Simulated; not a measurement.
# S3GeHgCu2, RPBE with spin-orbit coupling: a self-consistent calculation at fixed positions

Program: an electronic-structure code (development build), plane waves with its own PAW datasets. The cell is a crystal's, with a point defect. It was generated, and needn't be a real material.

## Input

Lengths are in Å, energies in eV and positions fractional. Keys for the starting density, mixing and convergence are left out.

```yaml
crystal:
  lattice:
    - [0.093754, 5.666147, -0.063471]
    - [5.52185, 0.093754, -0.010053]
    - [2.817459, 2.940921, -5.503118]
  atoms:
    - { symbol: S, position: [0.414448, 0.409543, 0.733043] }
    - { symbol: S, position: [0.599355, 0.171514, 0.279153] }
    - { symbol: S, position: [0.918873, 0.854468, 0.761234] }
    - { symbol: Ge, position: [0.479804, 0.522192, 0.021568] }
    - { symbol: Hg, position: [0.01612, 0.019715, 0.990148] }
    - { symbol: Cu, position: [0.794317, 0.299031, 0.451312] }
    - { symbol: Cu, position: [0.25876, 0.719524, 0.51949] }
kpoints:
  mp_grid: { grid: [4, 4, 4], shift: [0.0, 0.5, 0.5] }
magnetization:
  noncollinear: true
  spin_orbit: true
scf:
  occupations: { method: fermi_dirac }
hamiltonian:
  pseudopotentials: { kind: paw_fr }
  xc: rpbe
total_charge: 1
basis:
  ecutwfc: 420
```

## Result

- Free energy: -34153.6231 eV per cell, -4879.0890 eV per atom (its zero depends on the PAW datasets)
- Energy extrapolated to zero smearing: -34153.5514 eV per cell
- Valence electrons: 89
- k-points at the start of the run: 32
- Spin: spinor wavefunctions, with every site's spin moment under 0.01 μB

Electrons near each atom are the smooth valence density's integral over a sphere (radii in Å: S 1.32, Ge 1.40, Hg 1.40, Cu 1.40). The spheres may overlap, only waves up to 11 Å⁻¹ are summed, and the values aren't ionic charges.

| Atom | Electrons |
|---|---|
| S 1 | 5.31 |
| S 2 | 5.28 |
| S 3 | 5.29 |
| Ge 4 | 12.61 |
| Hg 5 | 18.50 |
| Cu 6 | 18.16 |
| Cu 7 | 18.39 |

Long-wave Fourier components of the smooth valence density, as its integral over the cell times exp(-iG·r), in electrons:

| h k l | d, Å | Re | Im |
|---|---|---|---|
| 0 0 1 | 5.465 | -5.62 | 1.11 |
| 1 0 1 | 5.074 | 12.4 | 2.79 |
| 1 0 0 | 4.983 | 4.85 | -1.27 |
| 0 1 1 | 4.933 | 1.46 | 0.41 |
| 0 1 0 | 4.921 | -2.58 | -2.69 |
| 1 1 1 | 4.020 | -9.57 | 1.14 |
| 1 -1 0 | 3.888 | -2.51 | 3.48 |
| 1 1 2 | 3.267 | 49.8 | -13.9 |
| 1 1 0 | 3.211 | 52.1 | -0.88 |
| 1 -1 1 | 3.188 | 51.0 | 10.1 |
| 1 -1 -1 | 3.149 | 51.2 | -10.1 |
| 1 0 2 | 3.096 | -5.13 | 0.10 |
| 0 1 2 | 3.045 | 8.69 | 7.26 |
| 0 1 -1 | 3.037 | 18.8 | -1.67 |

This state isn't known to be the ground state.
